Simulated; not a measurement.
# Rb2F6V2, PBE: a self-consistent calculation at fixed positions

Program: an electronic-structure code (development build), plane waves with its own PAW datasets. The cell is strained, with displaced atoms. It was generated, and needn't be a real material.

## Input

Lengths are in Å, energies in eV and positions fractional. Keys for the starting density, mixing and convergence are left out.

```yaml
crystal:
  lattice:
    - [8.360074, 0.073565, 0.197687]
    - [0.036782, 4.074623, -0.051694]
    - [0.098844, -0.051694, 4.258833]
  atoms:
    - { symbol: Rb, position: [0.007876, 0.0187, 0.010554] }
    - { symbol: Rb, position: [0.498654, 0.009239, 0.967023] }
    - { symbol: F, position: [0.25001, 0.49864, 0.030224] }
    - { symbol: F, position: [0.751798, 0.510215, 0.997066] }
    - { symbol: F, position: [0.99862, 0.509293, 0.506663] }
    - { symbol: F, position: [0.500149, 0.507302, 0.506817] }
    - { symbol: F, position: [0.25978, 0.011441, 0.502926] }
    - { symbol: F, position: [0.767253, 0.016801, 0.497315] }
    - { symbol: V, position: [0.241467, 0.512108, 0.524726] }
    - { symbol: V, position: [0.748339, 0.522004, 0.506942] }
kpoints:
  mp_grid: { grid: [2, 5, 4], shift: [0.5, 0.0, 0.5] }
magnetization:
  spin_polarized: false
scf:
  occupations: { method: fermi_dirac }
  lower_state_search: "off"
hamiltonian:
  pseudopotentials: { kind: paw }
  xc: pbe
basis:
  ecutwfc: 420
```

## Result

- Free energy: -17216.0625 eV per cell, -1721.6062 eV per atom (its zero depends on the PAW datasets)
- Energy extrapolated to zero smearing: -17215.8250 eV per cell
- Valence electrons: 86
- k-points at the start of the run: 20
- Spin: not polarised

Electrons near each atom are the smooth valence density's integral over a sphere (radii in Å: Rb 1.40, F 0.96, V 1.40). The spheres may overlap, only waves up to 11 Å⁻¹ are summed, and the values aren't ionic charges.

| Atom | Electrons |
|---|---|
| Rb 1 | 7.50 |
| Rb 2 | 7.49 |
| F 3 | 6.71 |
| F 4 | 6.71 |
| F 5 | 6.73 |
| F 6 | 6.71 |
| F 7 | 6.73 |
| F 8 | 6.73 |
| V 9 | 12.29 |
| V 10 | 12.28 |

Long-wave Fourier components of the smooth valence density, as its integral over the cell times exp(-iG·r), in electrons:

| h k l | d, Å | Re | Im |
|---|---|---|---|
| 1 0 0 | 8.352 | 0.90 | -0.40 |
| 0 0 1 | 4.254 | -21.0 | 2.30 |
| 2 0 0 | 4.176 | -20.6 | 0.58 |
| 0 1 0 | 4.073 | -20.8 | 1.01 |
| 1 0 1 | 3.865 | -0.52 | -1.79 |
| 1 0 -1 | 3.720 | -0.52 | 1.04 |
| 1 1 0 | 3.688 | -1.08 | -0.58 |
| 1 -1 0 | 3.634 | 0.64 | -0.08 |
| 2 0 1 | 3.053 | 14.1 | -0.78 |
| 0 1 -1 | 2.980 | 14.0 | -1.20 |
| 2 1 0 | 2.943 | 14.0 | 1.10 |
| 2 0 -1 | 2.912 | 13.1 | -1.38 |
| 0 1 1 | 2.905 | 13.2 | -2.33 |
| 2 -1 0 | 2.889 | 13.3 | 3.57 |

This state isn't known to be the ground state.
